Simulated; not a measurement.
# SrCd2Sb2, PBE: a self-consistent calculation at fixed positions

Program: an electronic-structure code (development build), plane waves with its own PAW datasets. The cell is strained, with displaced atoms. It was generated, and needn't be a real material.

## Input

Lengths are in Å, energies in eV and positions fractional. Keys for the starting density, mixing and convergence are left out.

```yaml
crystal:
  lattice:
    - [2.402235, 4.182536, 0.08922]
    - [-2.409921, 4.186973, 0.007089]
    - [0.136425, 0.092363, 7.685367]
  atoms:
    - { symbol: Sr, position: [0.927757, 0.042075, 0.008512] }
    - { symbol: Cd, position: [0.31335, 0.308361, 0.66013] }
    - { symbol: Cd, position: [0.666265, 0.709516, 0.388022] }
    - { symbol: Sb, position: [0.332049, 0.326688, 0.244468] }
    - { symbol: Sb, position: [0.757964, 0.580626, 0.779361] }
kpoints:
  mp_grid: { grid: [4, 4, 3], shift: [0.0, 0.5, 0.5] }
magnetization:
  spin_polarized: false
scf:
  occupations: { method: fermi_dirac, width: 0.1323 }
  lower_state_search: "off"
hamiltonian:
  pseudopotentials: { kind: paw }
  xc: pbe
basis:
  ecutwfc: 420
```

## Result

- Free energy: -33023.4599 eV per cell, -6604.6920 eV per atom (its zero depends on the PAW datasets)
- Energy extrapolated to zero smearing: -33023.4543 eV per cell
- Valence electrons: 80
- k-points at the start of the run: 24
- Spin: not polarised

Electrons near each atom are the smooth valence density's integral over a sphere (radii in Å: Sr 1.40, Cd 1.40, Sb 1.40). The spheres may overlap, only waves up to 11 Å⁻¹ are summed, and the values aren't ionic charges.

| Atom | Electrons |
|---|---|
| Sr 1 | 8.10 |
| Cd 2 | 18.77 |
| Cd 3 | 18.65 |
| Sb 4 | 13.18 |
| Sb 5 | 13.31 |

Long-wave Fourier components of the smooth valence density, as its integral over the cell times exp(-iG·r), in electrons:

| h k l | d, Å | Re | Im |
|---|---|---|---|
| 0 0 1 | 7.680 | -12.6 | 2.97 |
| 1 1 0 | 4.184 | -28.7 | 0.89 |
| 0 1 0 | 4.175 | -18.6 | -5.62 |
| 1 0 0 | 4.166 | -13.5 | 3.38 |
| 0 0 2 | 3.840 | -18.8 | 3.76 |
| 1 0 1 | 3.728 | 15.1 | 7.03 |
| 1 1 1 | 3.711 | 20.2 | -0.06 |
| 0 1 -1 | 3.696 | 2.25 | 2.02 |
| 0 1 1 | 3.640 | 16.5 | -11.0 |
| 1 1 -1 | 3.638 | 16.6 | 4.58 |
| 1 0 -1 | 3.599 | 12.5 | -3.72 |
| 1 0 2 | 2.884 | -16.6 | 6.51 |
| 1 1 2 | 2.863 | 36.0 | -7.31 |
| 0 1 -2 | 2.853 | 42.0 | 11.7 |

This state isn't known to be the ground state.
